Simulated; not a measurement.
# Li2S2H2, PBE: a self-consistent calculation at fixed positions

Program: an electronic-structure code (development build), plane waves with its own PAW datasets. The cell is strained, with displaced atoms. It was generated, and needn't be a real material.

## Input

Lengths are in Å, energies in eV and positions fractional. Keys for the starting density, mixing and convergence are left out.

```yaml
crystal:
  lattice:
    - [-6.268408, -0.019655, -0.017362]
    - [-0.001192, -2.882153, 2.704424]
    - [0.016744, 2.838899, 2.660359]
  atoms:
    - { symbol: Li, position: [0.503696, 0.51232, 0.45419] }
    - { symbol: Li, position: [0.998103, 0.519918, 0.523494] }
    - { symbol: S, position: [0.269181, 0.475388, 0.021316] }
    - { symbol: S, position: [0.75229, 0.983215, 0.481936] }
    - { symbol: H, position: [0.751592, 0.97489, 0.149658] }
    - { symbol: H, position: [0.261643, 0.104803, 0.942611] }
kpoints:
  mp_grid: { grid: [3, 5, 5], shift: [0.5, 0.0, 0.0] }
magnetization:
  spin_polarized: false
scf:
  occupations: { method: fermi_dirac }
  lower_state_search: "off"
hamiltonian:
  pseudopotentials: { kind: paw }
  xc: pbe
basis:
  ecutwfc: 420
```

## Result

- Free energy: -2249.5611 eV per cell, -374.9269 eV per atom (its zero depends on the PAW datasets)
- Energy extrapolated to zero smearing: -2249.5611 eV per cell
- Valence electrons: 20
- k-points at the start of the run: 38
- Spin: not polarised

Electrons near each atom are the smooth valence density's integral over a sphere (radii in Å: Li 1.40, S 1.32, H 0.66). The spheres may overlap, only waves up to 11 Å⁻¹ are summed, and the values aren't ionic charges.

| Atom | Electrons |
|---|---|
| Li 1 | 2.89 |
| Li 2 | 2.68 |
| S 3 | 5.42 |
| S 4 | 5.60 |
| H 5 | 0.81 |
| H 6 | 0.64 |

Long-wave Fourier components of the smooth valence density, as its integral over the cell times exp(-iG·r), in electrons:

| h k l | d, Å | Re | Im |
|---|---|---|---|
| 1 0 0 | 6.268 | -0.60 | 0.13 |
| 0 1 0 | 3.944 | -3.00 | -0.12 |
| 0 0 1 | 3.882 | -3.15 | -1.60 |
| 1 1 0 | 3.338 | -0.95 | 6.53 |
| 1 -1 0 | 3.338 | 1.80 | 6.14 |
| 1 0 -1 | 3.313 | -1.25 | -7.34 |
| 1 0 1 | 3.288 | 0.24 | -5.58 |
| 2 0 0 | 3.134 | -2.94 | 0.81 |
| 0 1 -1 | 2.860 | -0.79 | -1.26 |
| 0 1 1 | 2.682 | -0.01 | -1.27 |
| 1 1 -1 | 2.608 | -1.27 | 0.64 |
| 1 -1 1 | 2.596 | 1.84 | -0.91 |
| 1 -1 -1 | 2.471 | -0.47 | 0.81 |
| 1 1 1 | 2.461 | 0.74 | -0.79 |

This state isn't known to be the ground state.
